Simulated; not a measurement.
# Ru4Si4Gd4, PBE: a self-consistent calculation at fixed positions

Program: an electronic-structure code (development build), plane waves with its own PAW datasets. The cell is strained, with displaced atoms. It was generated, and needn't be a real material.

## Input

Lengths are in Å, energies in eV and positions fractional. Keys for the starting density, mixing and convergence are left out.

```yaml
crystal:
  lattice:
    - [7.973648, -0.010095, -0.101327]
    - [-0.005048, 4.118513, 0.049209]
    - [-0.079959, 0.077664, 6.519023]
  atoms:
    - { symbol: Ru, position: [0.379983, 0.277138, 0.011406] }
    - { symbol: Ru, position: [0.86955, 0.248164, 0.005392] }
    - { symbol: Ru, position: [0.125537, 0.750071, 0.989303] }
    - { symbol: Ru, position: [0.625737, 0.754629, 0.00555] }
    - { symbol: Si, position: [0.122418, 0.253828, 0.171136] }
    - { symbol: Si, position: [0.630996, 0.233789, 0.170164] }
    - { symbol: Si, position: [0.375855, 0.738396, 0.831297] }
    - { symbol: Si, position: [0.87552, 0.739926, 0.816797] }
    - { symbol: Gd, position: [0.129557, 0.258086, 0.679124] }
    - { symbol: Gd, position: [0.629121, 0.239977, 0.677161] }
    - { symbol: Gd, position: [0.370524, 0.752903, 0.331747] }
    - { symbol: Gd, position: [0.87036, 0.759795, 0.329424] }
kpoints:
  mp_grid: { grid: [3, 5, 3], shift: [0.5, 0.5, 0.5] }
magnetization:
  spin_polarized: false
scf:
  occupations: { method: fermi_dirac }
  lower_state_search: "off"
hamiltonian:
  pseudopotentials: { kind: paw }
  xc: pbe
basis:
  ecutwfc: 420
```

## Result

- Free energy: -63366.1939 eV per cell, -5280.5162 eV per atom (its zero depends on the PAW datasets)
- Energy extrapolated to zero smearing: -63364.5823 eV per cell
- Valence electrons: 152
- k-points at the start of the run: 23
- Spin: not polarised

Electrons near each atom are the smooth valence density's integral over a sphere (radii in Å: Ru 1.40, Si 1.40, Gd 1.40). The spheres may overlap, only waves up to 11 Å⁻¹ are summed, and the values aren't ionic charges.

| Atom | Electrons |
|---|---|
| Ru 1 | 15.81 |
| Ru 2 | 15.82 |
| Ru 3 | 15.77 |
| Ru 4 | 15.81 |
| Si 5 | 4.14 |
| Si 6 | 4.44 |
| Si 7 | 4.29 |
| Si 8 | 4.10 |
| Gd 9 | 16.00 |
| Gd 10 | 15.99 |
| Gd 11 | 15.97 |
| Gd 12 | 15.99 |

Long-wave Fourier components of the smooth valence density, as its integral over the cell times exp(-iG·r), in electrons:

| h k l | d, Å | Re | Im |
|---|---|---|---|
| 1 0 0 | 7.972 | -0.59 | 0.82 |
| 0 0 1 | 6.516 | 34.0 | -0.16 |
| 1 0 -1 | 5.108 | -1.30 | -0.70 |
| 1 0 1 | 4.985 | 0.34 | 1.87 |
| 0 1 0 | 4.118 | -0.47 | 0.19 |
| 2 0 0 | 3.986 | -3.24 | -0.04 |
| 1 -1 0 | 3.662 | -0.15 | 2.91 |
| 1 1 0 | 3.655 | 1.20 | 3.59 |
| 0 1 1 | 3.519 | 33.0 | -2.04 |
| 0 1 -1 | 3.444 | -36.6 | -0.20 |
| 2 0 -1 | 3.439 | -36.6 | -1.37 |
| 2 0 1 | 3.363 | 38.1 | -1.18 |
| 0 0 2 | 3.258 | 11.9 | -0.23 |
| 1 -1 -1 | 3.237 | 0.66 | 2.72 |

This state isn't known to be the ground state.
